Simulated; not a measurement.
# YBaFe2O5, HSE06: a self-consistent calculation at fixed positions

Program: an electronic-structure code (development build), plane waves with its own PAW datasets. The cell is strained, with displaced atoms. It was generated, and needn't be a real material.

## Input

Lengths are in Å, energies in eV and positions fractional. Keys for the starting density, mixing and convergence are left out.

```yaml
crystal:
  lattice:
    - [3.949225, 0.062863, -0.057101]
    - [0.062629, 3.89493, 0.0511]
    - [-0.109912, 0.098728, 7.554799]
  atoms:
    - { symbol: "Y", position: [0.986973, 0.994522, 0.496117] }
    - { symbol: Ba, position: [0.962116, 0.986251, 0.98633] }
    - { symbol: Fe, position: [0.497667, 0.477675, 0.265389] }
    - { symbol: Fe, position: [0.483953, 0.522266, 0.753341] }
    - { symbol: O, position: [0.495639, 0.466623, 0.996825] }
    - { symbol: O, position: [0.476989, 0.018152, 0.320422] }
    - { symbol: O, position: [0.475115, 0.968944, 0.695918] }
    - { symbol: O, position: [0.001107, 0.499364, 0.318906] }
    - { symbol: O, position: [0.025229, 0.49312, 0.673832] }
kpoints:
  mp_grid: { grid: [3, 3, 2], shift: [0, 0, 0] }
magnetization:
  spin_polarized: false
scf:
  occupations: { method: fermi_dirac, width: 0.0892 }
hamiltonian:
  pseudopotentials: { kind: paw }
  xc: hse06
basis:
  ecutwfc: 420
```

## Result

The hybrid ran on the mesh above. Its free energy and density were then corrected to a 5×5×3 mesh, by adding the change that a PBE run showed between the two meshes.

- Free energy: -21603.4619 eV per cell, -2400.3847 eV per atom (its zero depends on the PAW datasets)
- Valence electrons: 83
- k-points at the start of the run: 10
- Spin: not polarised

Electrons near each atom are the smooth valence density's integral over a sphere (radii in Å: Y 1.40, Ba 1.40, Fe 1.40, O 0.95). The spheres may overlap, only waves up to 11 Å⁻¹ are summed, and the values aren't ionic charges.

| Atom | Electrons |
|---|---|
| Y 1 | 8.87 |
| Ba 2 | 7.39 |
| Fe 3 | 16.11 |
| Fe 4 | 16.54 |
| O 5 | 5.73 |
| O 6 | 5.75 |
| O 7 | 5.76 |
| O 8 | 5.72 |
| O 9 | 5.71 |

Long-wave Fourier components of the smooth valence density, as the integral over the cell of the density times exp(-iG·r), in electrons:

| h k l | d, Å | Re | Im |
|---|---|---|---|
| 0 0 1 | 7.550 | -6.13 | 0.72 |
| 1 0 0 | 3.946 | -18.9 | -2.28 |
| 0 1 0 | 3.892 | -18.6 | -0.24 |
| 0 0 2 | 3.775 | -22.2 | 4.82 |
| 1 0 -1 | 3.541 | -8.36 | 1.55 |
| 0 1 1 | 3.498 | -9.81 | -0.27 |
| 1 0 1 | 3.456 | -4.85 | 1.07 |
| 0 1 -1 | 3.422 | -0.52 | -0.99 |
| 1 1 0 | 2.817 | 16.4 | 2.69 |
| 1 0 -2 | 2.769 | 26.0 | 6.33 |
| 0 1 2 | 2.747 | 24.8 | -1.78 |
| 1 -1 0 | 2.727 | 15.8 | 1.06 |
| 1 0 2 | 2.688 | 24.4 | 0.62 |
| 0 1 -2 | 2.674 | 22.4 | 0.36 |

This state isn't known to be the ground state. Spin polarisation was switched off, and a magnetic state may lie much lower.
